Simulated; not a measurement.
# Ge3Mg6, PBE: a self-consistent calculation at fixed positions

Program: an electronic-structure code (development build), plane waves with its own PAW datasets. The cell is a slab in vacuum. It was generated, and needn't be a real material.

## Input

Lengths are in Å, energies in eV and positions fractional. Keys for the starting density, mixing and convergence are left out.

```yaml
crystal:
  lattice:
    - [4.414255, 0.0, 0.0]
    - [-2.142293, 3.982689, 0.0]
    - [0.0, 0.0, 23.275428]
  atoms:
    - { symbol: Ge, position: [0.84099, 0.141553, 0.080027] }
    - { symbol: Ge, position: [0.44371, 0.400073, 0.24505] }
    - { symbol: Ge, position: [0.114196, 0.785827, 0.403585] }
    - { symbol: Mg, position: [0.451452, 0.493191, 0.111366] }
    - { symbol: Mg, position: [0.135864, 0.78048, 0.274054] }
    - { symbol: Mg, position: [0.817528, 0.133207, 0.44422] }
    - { symbol: Mg, position: [0.185459, 0.83914, 0.040862] }
    - { symbol: Mg, position: [0.847047, 0.153748, 0.187685] }
    - { symbol: Mg, position: [0.509904, 0.407588, 0.366741] }
kpoints:
  mp_grid: { grid: [5, 5, 1], shift: [0.5, 0.5, 0.0] }
magnetization:
  spin_polarized: false
scf:
  occupations: { method: fermi_dirac }
  lower_state_search: "off"
hamiltonian:
  pseudopotentials: { kind: paw }
  xc: pbe
basis:
  ecutwfc: 420
```

## Result

- Free energy: -24427.8554 eV per cell, -2714.2062 eV per atom (its zero depends on the PAW datasets)
- Energy extrapolated to zero smearing: -24427.8382 eV per cell
- Valence electrons: 102
- k-points at the start of the run: 13
- Spin: not polarised

Electrons near each atom are the smooth valence density's integral over a sphere (radii in Å: Ge 1.40, Mg 1.40). The spheres may overlap, only waves up to 11 Å⁻¹ are summed, and the values aren't ionic charges.

| Atom | Electrons |
|---|---|
| Ge 1 | 13.11 |
| Ge 2 | 13.00 |
| Ge 3 | 12.99 |
| Mg 4 | 9.01 |
| Mg 5 | 8.93 |
| Mg 6 | 8.83 |
| Mg 7 | 8.86 |
| Mg 8 | 8.97 |
| Mg 9 | 8.98 |

Long-wave Fourier components of the smooth valence density, as its integral over the cell times exp(-iG·r), in electrons:

| h k l | d, Å | Re | Im |
|---|---|---|---|
| 0 0 1 | 23.275 | 4.68 | -67.2 |
| 0 0 2 | 11.638 | -1.20 | -1.96 |
| 0 0 3 | 7.758 | 3.18 | -28.9 |
| 0 0 4 | 5.819 | -6.01 | -1.35 |
| 0 0 5 | 4.655 | 6.34 | -29.2 |
| 0 1 0 | 3.983 | 1.43 | -7.00 |
| 0 1 1 | 3.926 | -3.81 | -0.39 |
| 0 1 -1 | 3.926 | 9.47 | -11.7 |
| 1 0 0 | 3.888 | 4.62 | -3.21 |
| 0 0 6 | 3.879 | -36.4 | -9.91 |
| 1 0 1 | 3.834 | -5.45 | 3.96 |
| 1 0 -1 | 3.834 | 2.41 | -0.42 |
| 1 -1 0 | 3.834 | 0.77 | -2.97 |
| 1 -1 1 | 3.783 | -2.60 | 6.72 |

This state isn't known to be the ground state.
